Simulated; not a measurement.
# CoCr, PBEsol: a self-consistent calculation at fixed positions

Program: an electronic-structure code (development build), plane waves with its own PAW datasets. The cell is a known structure type with other elements put in, at an estimated volume. It was generated, and needn't be a real material.

## Input

Lengths are in Å, energies in eV and positions fractional. Keys for the starting density, mixing and convergence are left out.

```yaml
crystal:
  lattice:
    - [3.4909583, 1.74547915, 1.74547915]
    - [1.74547915, 3.4909583, 1.74547915]
    - [1.74547915, 1.74547915, 3.4909583]
  atoms:
    - { symbol: Co, position: [0.0, 0.0, 0.0], spin: 2.77, spin_axis: [0.0, 0.0, 1.0] }
    - { symbol: Cr, position: [0.5, 0.5, 0.5], spin: 2.77, spin_axis: [0.82868, 0.0, -0.55972] }
kpoints:
  mp_grid: { grid: [8, 8, 8], shift: [0.5, 0.5, 0.5] }
magnetization:
  noncollinear: true
  spin_orbit: false
scf:
  occupations: { method: fermi_dirac, width: 0.0557 }
hamiltonian:
  pseudopotentials: { kind: paw }
  xc: pbesol
basis:
  ecutwfc: 420
```

## Result

The moments were held by a constraint that the input above leaves out: spin_locking {"lock_directions": true}.

- Free energy: -8441.9417 eV per cell, -4220.9708 eV per atom (its zero depends on the PAW datasets)
- Energy extrapolated to zero smearing: -8441.9273 eV per cell
- Valence electrons: 31
- k-points at the start of the run: 60
- Spin: spinor wavefunctions
- Total spin moment of the cell: about (0.0, 0.0, 0.3) μB

Electrons near each atom are the smooth valence density's integral over a sphere (radii in Å: Co 1.39, Cr 1.40). The spheres may overlap, only waves up to 11 Å⁻¹ are summed, and the values aren't ionic charges. The spin moments are the program's own, under a smooth weight round each atom that overlaps its neighbours', so an atom can show some of a neighbour's spin and they needn't add up to the total.

| Atom | Electrons | Spin moment (x, y, z), μB |
|---|---|---|
| Co 1 | 17.36 | 0.00, 0.00, 0.36 |
| Cr 2 | 14.17 | 0.02, 0.00, -0.01 |

Long-wave Fourier components of the smooth valence density, as its integral over the cell times exp(-iG·r), in electrons:

| h k l | d, Å | Re | Im |
|---|---|---|---|
| 1 1 1 | 4.031 | 3.19 | 0.00 |
| 0 0 1 | 2.105 | 3.05 | 0.00 |
| 0 1 0 | 2.105 | 3.05 | 0.00 |
| 1 0 0 | 2.105 | 3.05 | 0.00 |
| 0 1 1 | 2.015 | 16.1 | 0.00 |
| 1 0 1 | 2.015 | 16.1 | 0.00 |
| 1 1 0 | 2.015 | 16.1 | 0.00 |
| 2 2 2 | 2.015 | 16.2 | 0.00 |
| 1 1 2 | 1.746 | 13.9 | 0.00 |
| 1 2 1 | 1.746 | 13.9 | 0.00 |
| 2 1 1 | 1.746 | 13.9 | 0.00 |
| 1 2 2 | 1.602 | 2.67 | 0.00 |
| 2 1 2 | 1.602 | 2.67 | 0.00 |
| 2 2 1 | 1.602 | 2.67 | 0.00 |
